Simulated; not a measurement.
# Zn13Fe, PBE: a self-consistent calculation at fixed positions

Program: an electronic-structure code (development build), plane waves with its own PAW datasets. The cell is a known structure type with other elements put in, at an estimated volume. It was generated, and needn't be a real material.

## Input

Lengths are in Å, energies in eV and positions fractional. Keys for the starting density, mixing and convergence are left out.

```yaml
crystal:
  lattice:
    - [3.686778, 3.790849, 4.023069]
    - [3.686778, -3.790849, 4.023069]
    - [3.007453, 0.0, -4.023069]
  atoms:
    - { symbol: Zn, position: [0.3755, 0.7805, 0.322] }
    - { symbol: Zn, position: [0.2195, 0.6245, 0.678] }
    - { symbol: Zn, position: [0.6245, 0.2195, 0.678] }
    - { symbol: Zn, position: [0.7805, 0.3755, 0.322] }
    - { symbol: Fe, position: [0.0, 0.0, 0.5] }
    - { symbol: Zn, position: [0.353, 0.0, 0.8] }
    - { symbol: Zn, position: [0.0, 0.647, 0.2] }
    - { symbol: Zn, position: [0.647, 0.0, 0.2] }
    - { symbol: Zn, position: [0.0, 0.353, 0.8] }
    - { symbol: Zn, position: [0.219, 0.219, 0.361] }
    - { symbol: Zn, position: [0.781, 0.781, 0.639] }
    - { symbol: Zn, position: [0.611, 0.611, 0.93] }
    - { symbol: Zn, position: [0.389, 0.389, 0.07] }
    - { symbol: Zn, position: [0.0, 0.0, 0.0] }
kpoints:
  mp_grid: { grid: [3, 3, 4], shift: [0.0, 0.0, 0.5] }
magnetization:
  spin_polarized: false
scf:
  occupations: { method: fermi_dirac }
  lower_state_search: "off"
hamiltonian:
  pseudopotentials: { kind: paw }
  xc: pbe
basis:
  ecutwfc: 420
```

## Result

- Free energy: -47628.3581 eV per cell, -3402.0256 eV per atom (its zero depends on the PAW datasets)
- Energy extrapolated to zero smearing: -47628.2923 eV per cell
- Valence electrons: 172
- k-points at the start of the run: 12
- Spin: not polarised

Electrons near each atom are the smooth valence density's integral over a sphere (radii in Å: Zn 1.40, Fe 1.40). The spheres may overlap, only waves up to 11 Å⁻¹ are summed, and the values aren't ionic charges.

| Atom | Electrons |
|---|---|
| Zn 1 | 11.33 |
| Zn 2 | 11.33 |
| Zn 3 | 11.33 |
| Zn 4 | 11.33 |
| Fe 5 | 15.94 |
| Zn 6 | 11.40 |
| Zn 7 | 11.40 |
| Zn 8 | 11.40 |
| Zn 9 | 11.40 |
| Zn 10 | 11.34 |
| Zn 11 | 11.34 |
| Zn 12 | 11.46 |
| Zn 13 | 11.46 |
| Zn 14 | 11.48 |

Long-wave Fourier components of the smooth valence density, as its integral over the cell times exp(-iG·r), in electrons:

| h k l | d, Å | Re | Im |
|---|---|---|---|
| 0 1 0 | 6.191 | 10.5 | 0.00 |
| 1 0 0 | 6.191 | 10.5 | 0.00 |
| 1 1 0 | 5.362 | 7.14 | 0.00 |
| 0 0 1 | 4.935 | -3.61 | 0.00 |
| 1 0 -1 | 4.078 | -12.3 | 0.00 |
| 0 1 -1 | 4.078 | -12.3 | 0.00 |
| 1 1 -1 | 4.023 | -8.56 | 0.00 |
| 1 -1 0 | 3.791 | 6.15 | 0.00 |
| 0 1 1 | 3.672 | -12.5 | 0.00 |
| 1 0 1 | 3.672 | -12.5 | 0.00 |
| 1 1 1 | 3.335 | -2.49 | 0.00 |
| 1 2 0 | 3.233 | 3.46 | 0.00 |
| 2 1 0 | 3.233 | 3.46 | 0.00 |
| 0 2 0 | 3.095 | 4.12 | 0.00 |

This state isn't known to be the ground state.
